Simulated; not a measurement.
# Se5Gd2Na5, r2SCAN: a self-consistent calculation at fixed positions

Program: an electronic-structure code (development build), plane waves with its own PAW datasets. The cell is disordered. It was generated, and needn't be a real material.

## Input

Lengths are in Å, energies in eV and positions fractional. Keys for the starting density, mixing and convergence are left out.

```yaml
crystal:
  lattice:
    - [8.314392, -0.175818, 0.210013]
    - [-0.160336, 7.077668, 0.72477]
    - [-0.044267, 0.228772, 5.850091]
  atoms:
    - { symbol: Se, position: [0.96667, 0.41631, 0.834163] }
    - { symbol: Se, position: [0.656118, 0.748748, 0.658528] }
    - { symbol: Se, position: [0.323878, 0.041936, 0.568441] }
    - { symbol: Se, position: [0.114059, 0.573156, 0.16697] }
    - { symbol: Gd, position: [0.297227, 0.59673, 0.627077] }
    - { symbol: Gd, position: [0.632989, 0.287585, 0.65539] }
    - { symbol: Se, position: [0.195373, 0.170396, 0.932284] }
    - { symbol: Na, position: [0.762234, 0.094192, 0.185095] }
    - { symbol: Na, position: [0.97918, 0.871809, 0.793028] }
    - { symbol: Na, position: [0.768307, 0.63686, 0.218156] }
    - { symbol: Na, position: [0.442745, 0.39111, 0.143322] }
    - { symbol: Na, position: [0.394363, 0.844151, 0.081318] }
kpoints:
  mp_grid: { grid: [2, 3, 3], shift: [0.5, 0.5, 0.5] }
magnetization:
  spin_polarized: false
scf:
  occupations: { method: fermi_dirac }
  lower_state_search: standard
hamiltonian:
  pseudopotentials: { kind: paw }
  xc: r2scan
basis:
  ecutwfc: 500
```

## Result

- Free energy: -53517.9403 eV per cell, -4459.8284 eV per atom (its zero depends on the PAW datasets)
- Energy extrapolated to zero smearing: -53517.8003 eV per cell
- Valence electrons: 161
- k-points at the start of the run: 9
- Spin: not polarised

Electrons near each atom are the smooth valence density's integral over a sphere (radii in Å: Se 1.40, Gd 1.40, Na 1.40). The spheres may overlap, only waves up to 11 Å⁻¹ are summed, and the values aren't ionic charges.

| Atom | Electrons |
|---|---|
| Se 1 | 14.96 |
| Se 2 | 14.95 |
| Se 3 | 14.93 |
| Se 4 | 15.00 |
| Gd 5 | 15.78 |
| Gd 6 | 15.80 |
| Se 7 | 14.91 |
| Na 8 | 8.22 |
| Na 9 | 8.22 |
| Na 10 | 8.23 |
| Na 11 | 8.32 |
| Na 12 | 8.25 |

Long-wave Fourier components of the smooth valence density, as its integral over the cell times exp(-iG·r), in electrons:

| h k l | d, Å | Re | Im |
|---|---|---|---|
| 1 0 0 | 8.310 | -4.25 | -15.9 |
| 0 1 0 | 7.039 | -16.3 | 0.00 |
| 0 0 1 | 5.795 | 6.44 | 29.3 |
| 1 -1 0 | 5.491 | -9.55 | -2.57 |
| 1 1 0 | 5.259 | -14.2 | -2.39 |
| 0 1 1 | 4.821 | 2.17 | -5.56 |
| 1 0 1 | 4.805 | 27.0 | -7.89 |
| 1 0 -1 | 4.703 | 25.8 | -6.64 |
| 0 1 -1 | 4.192 | -11.8 | -14.0 |
| 1 -1 -1 | 4.190 | -1.88 | 0.95 |
| 2 0 0 | 4.155 | -21.3 | -6.49 |
| 1 1 1 | 4.151 | 7.77 | -3.33 |
| 1 -1 1 | 3.808 | 5.19 | 13.6 |
| 1 1 -1 | 3.680 | -26.7 | -1.93 |

This state isn't known to be the ground state.
